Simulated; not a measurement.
# Er2B4Ir4, PBE: a self-consistent calculation at fixed positions

Program: an electronic-structure code (development build), plane waves with its own PAW datasets. The cell is a known structure type with other elements put in, then strained and with its atoms displaced. It was generated, and needn't be a real material.

## Input

Lengths are in Å, energies in eV and positions fractional. Keys for the starting density, mixing and convergence are left out.

```yaml
crystal:
  lattice:
    - [-0.000295, 4.676106, 2.990287]
    - [0.001856, -4.676496, 2.990895]
    - [5.327451, -0.001032, -2.989202]
  atoms:
    - { symbol: Er, position: [0.020382, 0.009917, 0.017814] }
    - { symbol: Er, position: [0.739488, 0.239706, 0.496271] }
    - { symbol: B, position: [0.337069, 0.677954, 0.016505] }
    - { symbol: B, position: [0.68225, 0.309408, 0.996969] }
    - { symbol: B, position: [0.41883, 0.554929, 0.469886] }
    - { symbol: B, position: [0.093348, 0.938189, 0.510459] }
    - { symbol: Ir, position: [0.342148, 0.361359, 0.751347] }
    - { symbol: Ir, position: [0.620657, 0.617304, 0.262127] }
    - { symbol: Ir, position: [0.371631, 0.877123, 0.773631] }
    - { symbol: Ir, position: [0.086522, 0.611047, 0.211909] }
kpoints:
  mp_grid: { grid: [4, 4, 4], shift: [0.0, 0.0, 0.0] }
magnetization:
  spin_polarized: false
scf:
  occupations: { method: gaussian, width: 0.0591 }
  lower_state_search: "off"
hamiltonian:
  pseudopotentials: { kind: paw }
  xc: pbe
basis:
  ecutwfc: 420
```

## Result

- Free energy: -72542.2534 eV per cell, -7254.2253 eV per atom (its zero depends on the PAW datasets)
- Energy extrapolated to zero smearing: -72542.1741 eV per cell
- Valence electrons: 124
- k-points at the start of the run: 36
- Spin: not polarised

Electrons near each atom are the smooth valence density's integral over a sphere (radii in Å: Er 1.40, B 1.15, Ir 1.40). The spheres may overlap, only waves up to 11 Å⁻¹ are summed, and the values aren't ionic charges.

| Atom | Electrons |
|---|---|
| Er 1 | 20.01 |
| Er 2 | 19.96 |
| B 3 | 3.40 |
| B 4 | 3.34 |
| B 5 | 3.07 |
| B 6 | 3.18 |
| Ir 7 | 16.40 |
| Ir 8 | 16.52 |
| Ir 9 | 16.36 |
| Ir 10 | 16.49 |

Long-wave Fourier components of the smooth valence density, as its integral over the cell times exp(-iG·r), in electrons:

| h k l | d, Å | Re | Im |
|---|---|---|---|
| 0 0 1 | 5.328 | 4.46 | -2.71 |
| 1 -1 0 | 4.676 | -0.02 | -2.30 |
| 0 1 0 | 4.557 | -1.81 | -0.92 |
| 1 0 0 | 4.555 | -0.28 | -5.06 |
| 1 0 -1 | 4.555 | -4.03 | -2.45 |
| 0 1 -1 | 4.554 | -3.47 | -1.39 |
| 1 -1 -1 | 3.515 | 24.8 | 0.72 |
| 1 -1 1 | 3.514 | 19.7 | -2.99 |
| 1 1 -1 | 2.991 | -0.33 | -0.38 |
| 0 1 1 | 2.904 | 24.9 | 28.0 |
| 1 0 1 | 2.904 | 31.9 | -31.6 |
| 1 0 -2 | 2.903 | 25.3 | 34.4 |
| 0 1 -2 | 2.902 | 26.4 | -25.7 |
| 1 -2 0 | 2.676 | 0.79 | -3.12 |

This state isn't known to be the ground state.
